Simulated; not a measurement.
# EuCuGa3, r2SCAN +U: a self-consistent calculation at fixed positions

Program: an electronic-structure code (development build), plane waves with its own PAW datasets. The cell is strained, with displaced atoms. It was generated, and needn't be a real material.

## Input

Lengths are in Å, energies in eV and positions fractional. Keys for the starting density, mixing and convergence are left out.

```yaml
crystal:
  lattice:
    - [0.046229, 4.328969, -0.019158]
    - [4.287565, 0.046229, 0.052669]
    - [2.100797, 2.211642, -5.432238]
  atoms:
    - { symbol: Eu, position: [0.12061, 0.153028, 0.728708] }
    - { symbol: Cu, position: [0.518306, 0.520743, 0.953347] }
    - { symbol: Ga, position: [0.872886, 0.390491, 0.226293] }
    - { symbol: Ga, position: [0.384943, 0.877717, 0.235825] }
    - { symbol: Ga, position: [0.739919, 0.76294, 0.49481] }
kpoints:
  mp_grid: { grid: [5, 5, 4], shift: [0.0, 0.5, 0.5] }
magnetization:
  spin_polarized: true
scf:
  occupations: { method: gaussian, width: 0.0815 }
hamiltonian:
  pseudopotentials: { kind: paw }
  xc: r2scan
  hubbard:
    projectors: atomic
    sites:
      - { species: Cu, l: d, u: 4.7, j: 0.43 }
      - { species: Eu, l: f, u: 4.57, j: 0.75 }
basis:
  ecutwfc: 500
```

## Result

- Free energy: -26783.9233 eV per cell, -5356.7847 eV per atom (its zero depends on the PAW datasets)
- Energy extrapolated to zero smearing: -26783.9201 eV per cell
- Valence electrons: 75
- k-points at the start of the run: 50
- Spin: collinear
- Total spin moment of the cell: about 7.1 μB

Electrons near each atom are the smooth valence density's integral over a sphere (radii in Å: Eu 1.40, Cu 1.40, Ga 1.40). The spheres may overlap, only waves up to 11 Å⁻¹ are summed, and the values aren't ionic charges. The spin moments are the program's own, from other spheres that don't overlap.

| Atom | Electrons | Spin moment, μB |
|---|---|---|
| Eu 1 | 14.82 | 6.90 |
| Cu 2 | 18.58 | 0.00 |
| Ga 3 | 12.04 | -0.01 |
| Ga 4 | 12.04 | -0.01 |
| Ga 5 | 12.24 | -0.01 |

Long-wave Fourier components of the smooth valence density, as its integral over the cell times exp(-iG·r), in electrons:

| h k l | d, Å | Re | Im |
|---|---|---|---|
| 0 0 1 | 5.448 | 6.11 | -4.22 |
| 1 0 1 | 4.035 | -7.11 | -2.44 |
| 0 1 0 | 4.022 | -9.00 | 3.30 |
| 1 0 0 | 4.010 | -8.65 | 4.61 |
| 0 1 1 | 3.955 | -7.62 | -4.80 |
| 1 1 1 | 3.079 | 15.5 | 0.00 |
| 1 -1 0 | 3.013 | 15.0 | 2.93 |
| 0 1 -1 | 2.805 | -23.1 | -7.80 |
| 1 0 2 | 2.795 | -20.4 | 5.66 |
| 1 0 -1 | 2.769 | -19.8 | -8.90 |
| 0 1 2 | 2.738 | -19.6 | 8.42 |
| 0 0 2 | 2.724 | -5.02 | 1.88 |
| 1 1 0 | 2.693 | 2.17 | -29.0 |
| 1 1 2 | 2.668 | 0.82 | 29.6 |

This state isn't known to be the ground state.
